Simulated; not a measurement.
# Cl6K2Ti, PBE: a self-consistent calculation at fixed positions

Program: an electronic-structure code (development build), plane waves with its own PAW datasets. The cell is strained, with displaced atoms. It was generated, and needn't be a real material.

## Input

Lengths are in Å, energies in eV and positions fractional. Keys for the starting density, mixing and convergence are left out.

```yaml
crystal:
  lattice:
    - [-0.002896, 5.168574, 4.975001]
    - [4.77985, 0.084907, 4.887198]
    - [4.754657, 5.055577, 0.110101]
  atoms:
    - { symbol: Cl, position: [0.771786, 0.260582, 0.223303] }
    - { symbol: Cl, position: [0.234466, 0.745234, 0.238043] }
    - { symbol: Cl, position: [0.239885, 0.775443, 0.741383] }
    - { symbol: Cl, position: [0.782073, 0.23614, 0.749479] }
    - { symbol: Cl, position: [0.225223, 0.258921, 0.748885] }
    - { symbol: Cl, position: [0.778168, 0.748748, 0.210168] }
    - { symbol: K, position: [0.269573, 0.244274, 0.238306] }
    - { symbol: K, position: [0.725742, 0.74646, 0.765328] }
    - { symbol: Ti, position: [0.998409, 0.982591, 0.031792] }
kpoints:
  mp_grid: { grid: [3, 3, 3], shift: [0.5, 0.0, 0.0] }
magnetization:
  spin_polarized: false
scf:
  occupations: { method: fermi_dirac }
  lower_state_search: "off"
hamiltonian:
  pseudopotentials: { kind: paw }
  xc: pbe
basis:
  ecutwfc: 420
```

## Result

- Free energy: -12067.9577 eV per cell, -1340.8842 eV per atom (its zero depends on the PAW datasets)
- Energy extrapolated to zero smearing: -12067.9576 eV per cell
- Valence electrons: 72
- k-points at the start of the run: 14
- Spin: not polarised

Electrons near each atom are the smooth valence density's integral over a sphere (radii in Å: Cl 1.28, K 1.40, Ti 1.40). The spheres may overlap, only waves up to 11 Å⁻¹ are summed, and the values aren't ionic charges.

| Atom | Electrons |
|---|---|
| Cl 1 | 6.25 |
| Cl 2 | 6.26 |
| Cl 3 | 6.23 |
| Cl 4 | 6.21 |
| Cl 5 | 6.21 |
| Cl 6 | 6.25 |
| K 7 | 7.79 |
| K 8 | 7.79 |
| Ti 9 | 11.13 |

Long-wave Fourier components of the smooth valence density, as its integral over the cell times exp(-iG·r), in electrons:

| h k l | d, Å | Re | Im |
|---|---|---|---|
| 1 0 0 | 5.732 | 12.9 | -0.12 |
| 1 1 1 | 5.729 | 12.7 | -0.57 |
| 0 1 0 | 5.604 | 10.5 | 0.91 |
| 0 0 1 | 5.565 | 13.4 | -1.43 |
| 1 0 1 | 5.066 | 6.67 | 0.41 |
| 1 1 0 | 4.873 | 6.58 | -0.65 |
| 0 1 1 | 4.769 | 6.40 | 1.09 |
| 2 1 1 | 3.584 | 11.2 | -1.35 |
| 1 -1 0 | 3.483 | 10.7 | -0.57 |
| 1 1 2 | 3.462 | 10.4 | -1.46 |
| 0 1 -1 | 3.444 | 10.2 | 2.17 |
| 1 2 1 | 3.417 | 10.7 | 2.45 |
| 1 0 -1 | 3.400 | 10.8 | 3.49 |
| 2 0 1 | 3.064 | 9.19 | -0.96 |

This state isn't known to be the ground state.
